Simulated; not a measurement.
# Pd2Rb4Br12, PBE: a self-consistent calculation at fixed positions

Program: an electronic-structure code (development build), plane waves with its own PAW datasets. The cell is strained, with displaced atoms. It was generated, and needn't be a real material.

## Input

Lengths are in Å, energies in eV and positions fractional. Keys for the starting density, mixing and convergence are left out.

```yaml
crystal:
  lattice:
    - [-4.923321, 0.025022, 5.121834]
    - [5.027102, -0.036137, 5.225615]
    - [-0.06116, 10.136462, -0.011115]
  atoms:
    - { symbol: Pd, position: [0.960073, 0.003761, 0.998744] }
    - { symbol: Pd, position: [0.503777, 0.467537, 0.49579] }
    - { symbol: Rb, position: [0.031794, 0.46584, 0.237019] }
    - { symbol: Rb, position: [0.465687, 0.01762, 0.757661] }
    - { symbol: Rb, position: [0.997449, 0.516455, 0.748756] }
    - { symbol: Rb, position: [0.505598, 0.982976, 0.238481] }
    - { symbol: Br, position: [0.240393, 0.744065, 0.497191] }
    - { symbol: Br, position: [0.78221, 0.237283, 0.995961] }
    - { symbol: Br, position: [0.994201, 0.98897, 0.225171] }
    - { symbol: Br, position: [0.545178, 0.469712, 0.747151] }
    - { symbol: Br, position: [0.237293, 0.769654, 0.993442] }
    - { symbol: Br, position: [0.73683, 0.250112, 0.503598] }
    - { symbol: Br, position: [0.000331, 0.041025, 0.724677] }
    - { symbol: Br, position: [0.487862, 0.497737, 0.227042] }
    - { symbol: Br, position: [0.260411, 0.251139, 0.983982] }
    - { symbol: Br, position: [0.755498, 0.770543, 0.504777] }
    - { symbol: Br, position: [0.247685, 0.233876, 0.508031] }
    - { symbol: Br, position: [0.761746, 0.769672, 0.995796] }
kpoints:
  mp_grid: { grid: [3, 3, 2], shift: [0.0, 0.0, 0.5] }
magnetization:
  spin_polarized: false
scf:
  occupations: { method: fermi_dirac }
  lower_state_search: "off"
hamiltonian:
  pseudopotentials: { kind: paw }
  xc: pbe
basis:
  ecutwfc: 420
```

## Result

- Free energy: -60426.6991 eV per cell, -3357.0388 eV per atom (its zero depends on the PAW datasets)
- Energy extrapolated to zero smearing: -60426.6116 eV per cell
- Valence electrons: 156
- k-points at the start of the run: 9
- Spin: not polarised

Electrons near each atom are the smooth valence density's integral over a sphere (radii in Å: Pd 1.40, Rb 1.40, Br 1.40). The spheres may overlap, only waves up to 11 Å⁻¹ are summed, and the values aren't ionic charges.

| Atom | Electrons |
|---|---|
| Pd 1 | 17.83 |
| Pd 2 | 17.23 |
| Rb 3 | 7.46 |
| Rb 4 | 7.48 |
| Rb 5 | 7.47 |
| Rb 6 | 7.46 |
| Br 7 | 6.01 |
| Br 8 | 6.51 |
| Br 9 | 6.16 |
| Br 10 | 6.03 |
| Br 11 | 6.08 |
| Br 12 | 6.21 |
| Br 13 | 6.00 |
| Br 14 | 6.00 |
| Br 15 | 6.03 |
| Br 16 | 5.96 |
| Br 17 | 6.03 |
| Br 18 | 6.22 |

Long-wave Fourier components of the smooth valence density, as its integral over the cell times exp(-iG·r), in electrons:

| h k l | d, Å | Re | Im |
|---|---|---|---|
| 0 0 1 | 10.136 | 2.31 | 1.63 |
| 0 1 0 | 7.245 | 3.40 | -6.97 |
| 1 0 0 | 7.099 | 1.58 | 2.89 |
| 0 1 -1 | 5.923 | 29.0 | 2.41 |
| 0 1 1 | 5.866 | 34.2 | 3.30 |
| 1 0 1 | 5.835 | 30.3 | 4.17 |
| 1 0 -1 | 5.795 | 32.5 | 2.00 |
| 1 1 0 | 5.173 | 24.0 | 6.43 |
| 0 0 2 | 5.068 | 25.2 | -4.21 |
| 1 -1 0 | 4.974 | 23.9 | 0.32 |
| 1 1 -1 | 4.611 | -2.91 | 1.38 |
| 1 1 1 | 4.604 | 1.51 | -0.67 |
| 1 -1 1 | 4.487 | 6.63 | 7.56 |
| 1 -1 -1 | 4.444 | -7.38 | 8.47 |

This state isn't known to be the ground state.
